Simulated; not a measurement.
# H4O4Pb4Br4, a composed functional: a self-consistent calculation at fixed positions

Program: an electronic-structure code (development build), plane waves with its own PAW datasets. The cell is strained, with displaced atoms. It was generated, and needn't be a real material.

## Input

Lengths are in Å, energies in eV and positions fractional. Keys for the starting density, mixing and convergence are left out.

```yaml
crystal:
  lattice:
    - [7.517953, -0.020828, -0.049996]
    - [-0.011521, 4.026234, -0.068221]
    - [-0.06779, -0.167229, 10.096075]
  atoms:
    - { symbol: H, position: [0.307735, 0.250185, 0.39451] }
    - { symbol: H, position: [0.195859, 0.761164, 0.88198] }
    - { symbol: H, position: [0.804794, 0.246064, 0.12373] }
    - { symbol: H, position: [0.689394, 0.76758, 0.619829] }
    - { symbol: O, position: [0.390797, 0.239399, 0.463739] }
    - { symbol: O, position: [0.107304, 0.739353, 0.957329] }
    - { symbol: O, position: [0.891384, 0.215856, 0.035135] }
    - { symbol: O, position: [0.604727, 0.748811, 0.544846] }
    - { symbol: Pb, position: [0.190248, 0.246336, 0.07478] }
    - { symbol: Pb, position: [0.290192, 0.752696, 0.584813] }
    - { symbol: Pb, position: [0.684368, 0.253655, 0.404915] }
    - { symbol: Pb, position: [0.808501, 0.704365, 0.927981] }
    - { symbol: Br, position: [0.038157, 0.762933, 0.331369] }
    - { symbol: Br, position: [0.454171, 0.255642, 0.816328] }
    - { symbol: Br, position: [0.559791, 0.775394, 0.180507] }
    - { symbol: Br, position: [0.950757, 0.244834, 0.682652] }
kpoints:
  mp_grid: { grid: [3, 5, 2], shift: [0.5, 0.5, 0.0] }
magnetization:
  spin_polarized: false
scf:
  occupations: { method: gaussian, width: 0.0202 }
  lower_state_search: "off"
hamiltonian:
  pseudopotentials: { kind: paw }
  xc: { exchange: r2scan, correlation: pbe }
basis:
  ecutwfc: 500
```

## Result

- Free energy: -61192.0900 eV per cell, -3824.5056 eV per atom (its zero depends on the PAW datasets)
- Energy extrapolated to zero smearing: -61192.0900 eV per cell
- Valence electrons: 112
- k-points at the start of the run: 16
- Spin: not polarised

Electrons near each atom are the smooth valence density's integral over a sphere (radii in Å: H 0.66, O 0.95, Pb 1.40, Br 1.40). The spheres may overlap, only waves up to 11 Å⁻¹ are summed, and the values aren't ionic charges.

| Atom | Electrons |
|---|---|
| H 1 | 1.16 |
| H 2 | 0.91 |
| H 3 | 0.74 |
| H 4 | 1.01 |
| O 5 | 5.91 |
| O 6 | 5.85 |
| O 7 | 5.78 |
| O 8 | 5.83 |
| Pb 9 | 11.82 |
| Pb 10 | 11.77 |
| Pb 11 | 11.79 |
| Pb 12 | 11.86 |
| Br 13 | 6.10 |
| Br 14 | 6.10 |
| Br 15 | 6.12 |
| Br 16 | 6.10 |

Long-wave Fourier components of the smooth valence density, as its integral over the cell times exp(-iG·r), in electrons:

| h k l | d, Å | Re | Im |
|---|---|---|---|
| 0 0 1 | 10.091 | 0.75 | 0.08 |
| 1 0 0 | 7.517 | 1.01 | 0.26 |
| 1 0 -1 | 6.068 | 19.6 | 0.57 |
| 1 0 1 | 5.990 | 24.8 | 2.26 |
| 0 0 2 | 5.046 | 28.6 | 0.71 |
| 1 0 -2 | 4.216 | 20.2 | -1.52 |
| 1 0 2 | 4.163 | -16.0 | -2.05 |
| 0 1 0 | 4.024 | -0.28 | -0.32 |
| 0 1 -1 | 3.782 | 7.92 | 1.62 |
| 2 0 0 | 3.759 | -11.5 | -2.40 |
| 0 1 1 | 3.696 | -11.2 | -2.91 |
| 1 -1 0 | 3.557 | -0.47 | -3.21 |
| 1 1 0 | 3.539 | -0.43 | -0.55 |
| 2 0 -1 | 3.538 | 12.1 | 1.20 |

This state isn't known to be the ground state.
